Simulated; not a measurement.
# Mo2Ru6, r2SCAN: a self-consistent calculation at fixed positions

Program: an electronic-structure code (development build), plane waves with its own PAW datasets. The cell is a slab in vacuum. It was generated, and needn't be a real material.

## Input

Lengths are in Å, energies in eV and positions fractional. Keys for the starting density, mixing and convergence are left out.

```yaml
crystal:
  lattice:
    - [5.377133, 0.0, 0.0]
    - [0.010688, 4.349905, 0.0]
    - [0.0, 0.0, 20.89192789]
  atoms:
    - { symbol: Mo, position: [0.622638, 0.293663, 0.51577361] }
    - { symbol: Mo, position: [0.077763, 0.754004, 0.58713603] }
    - { symbol: Ru, position: [0.858396, 0.244965, 0.41369616] }
    - { symbol: Ru, position: [0.869374, 0.776058, 0.4837265] }
    - { symbol: Ru, position: [0.082039, 0.261837, 0.51502152] }
    - { symbol: Ru, position: [0.388446, 0.757774, 0.47648387] }
    - { symbol: Ru, position: [0.382331, 0.268496, 0.4068557] }
    - { symbol: Ru, position: [0.565679, 0.764625, 0.5931443] }
kpoints:
  mp_grid: { grid: [4, 4, 1], shift: [0.0, 0.5, 0.0] }
magnetization:
  spin_polarized: false
scf:
  occupations: { method: fermi_dirac, width: 0.0734 }
  lower_state_search: "off"
hamiltonian:
  pseudopotentials: { kind: paw }
  xc: r2scan
efield:
  axis: 3
  dipole_correction: true
basis:
  ecutwfc: 500
```

## Result

- Free energy: -45268.0077 eV per cell, -5658.5010 eV per atom (its zero depends on the PAW datasets)
- Energy extrapolated to zero smearing: -45267.9124 eV per cell
- Valence electrons: 124
- k-points at the start of the run: 8
- Spin: not polarised

Electrons near each atom are the smooth valence density's integral over a sphere (radii in Å: Mo 1.40, Ru 1.40). The spheres may overlap, only waves up to 11 Å⁻¹ are summed, and the values aren't ionic charges.

| Atom | Electrons |
|---|---|
| Mo 1 | 12.97 |
| Mo 2 | 12.59 |
| Ru 3 | 15.25 |
| Ru 4 | 15.60 |
| Ru 5 | 15.54 |
| Ru 6 | 15.31 |
| Ru 7 | 15.05 |
| Ru 8 | 15.09 |

Long-wave Fourier components of the smooth valence density, as its integral over the cell times exp(-iG·r), in electrons:

| h k l | d, Å | Re | Im |
|---|---|---|---|
| 0 0 1 | 20.892 | -113 | -2.07 |
| 0 0 2 | 10.446 | 82.8 | 3.82 |
| 0 0 3 | 6.964 | -45.7 | -4.96 |
| 1 0 0 | 5.377 | -1.40 | 3.97 |
| 0 0 4 | 5.223 | 13.6 | 5.32 |
| 1 0 1 | 5.207 | 0.03 | -3.50 |
| 1 0 -1 | 5.207 | 0.57 | -4.16 |
| 1 0 2 | 4.781 | 2.69 | 2.64 |
| 1 0 -2 | 4.781 | 2.24 | 4.23 |
| 0 1 0 | 4.350 | -0.77 | 0.26 |
| 0 1 1 | 4.259 | -18.8 | 0.24 |
| 0 1 -1 | 4.259 | 20.4 | -1.12 |
| 1 0 3 | 4.256 | -5.27 | -1.37 |
| 1 0 -3 | 4.256 | -5.74 | -4.25 |

This state isn't known to be the ground state.
